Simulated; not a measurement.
# Ni4TaVGa2, PBE: a self-consistent calculation at fixed positions

Program: an electronic-structure code (development build), plane waves with its own PAW datasets. The cell is a crystal's, with a point defect. It was generated, and needn't be a real material.

## Input

Lengths are in Å, energies in eV and positions fractional. Keys for the starting density, mixing and convergence are left out.

```yaml
crystal:
  lattice:
    - [-2.921251, 5.719488, 2.842855]
    - [2.975747, 0.006437, 2.884477]
    - [2.925885, 2.833912, 0.056299]
  atoms:
    - { symbol: Ni, position: [0.125717, 0.379186, 0.279675] }
    - { symbol: Ni, position: [0.62318, 0.892971, 0.2454] }
    - { symbol: Ni, position: [0.374645, 0.095921, 0.748402] }
    - { symbol: Ni, position: [0.87189, 0.637057, 0.740016] }
    - { symbol: Ta, position: [0.24837, 0.727726, 0.505945] }
    - { symbol: V, position: [0.743366, 0.218276, 0.51409] }
    - { symbol: Ga, position: [2.3e-05, 0.001693, 0.003985] }
    - { symbol: Ga, position: [0.494914, 0.516276, 0.971882] }
kpoints:
  mp_grid: { grid: [3, 5, 6], shift: [0.5, 0.5, 0.0] }
magnetization:
  spin_polarized: false
scf:
  occupations: { method: fermi_dirac }
  lower_state_search: "off"
hamiltonian:
  pseudopotentials: { kind: paw }
  xc: pbe
basis:
  ecutwfc: 420
```

## Result

- Free energy: -43771.3703 eV per cell, -5471.4213 eV per atom (its zero depends on the PAW datasets)
- Energy extrapolated to zero smearing: -43771.2787 eV per cell
- Valence electrons: 124
- k-points at the start of the run: 46
- Spin: not polarised

Electrons near each atom are the smooth valence density's integral over a sphere (radii in Å: Ni 1.38, Ta 1.40, V 1.40, Ga 1.40). The spheres may overlap, only waves up to 11 Å⁻¹ are summed, and the values aren't ionic charges.

| Atom | Electrons |
|---|---|
| Ni 1 | 18.28 |
| Ni 2 | 18.12 |
| Ni 3 | 18.27 |
| Ni 4 | 18.07 |
| Ta 5 | 11.59 |
| V 6 | 12.43 |
| Ga 7 | 12.62 |
| Ga 8 | 12.68 |

Long-wave Fourier components of the smooth valence density, as its integral over the cell times exp(-iG·r), in electrons:

| h k l | d, Å | Re | Im |
|---|---|---|---|
| 1 0 0 | 6.626 | -0.77 | 0.20 |
| 0 1 1 | 3.543 | -1.00 | 3.43 |
| 0 1 0 | 3.456 | 4.14 | 1.33 |
| 1 0 1 | 3.414 | -2.88 | -2.03 |
| 1 1 1 | 3.354 | 10.0 | -1.64 |
| 1 -1 0 | 3.343 | -0.33 | 3.97 |
| 2 0 0 | 3.313 | 2.52 | -0.29 |
| 0 0 1 | 3.268 | -0.40 | 2.73 |
| 1 -1 -1 | 2.936 | -20.9 | -3.22 |
| 1 1 0 | 2.845 | -21.4 | 2.21 |
| 2 0 1 | 2.845 | -21.3 | 2.10 |
| 2 -1 0 | 2.665 | 3.80 | -1.69 |
| 2 1 1 | 2.639 | 0.72 | -6.71 |
| 1 0 -1 | 2.608 | -1.45 | 0.81 |

This state isn't known to be the ground state.
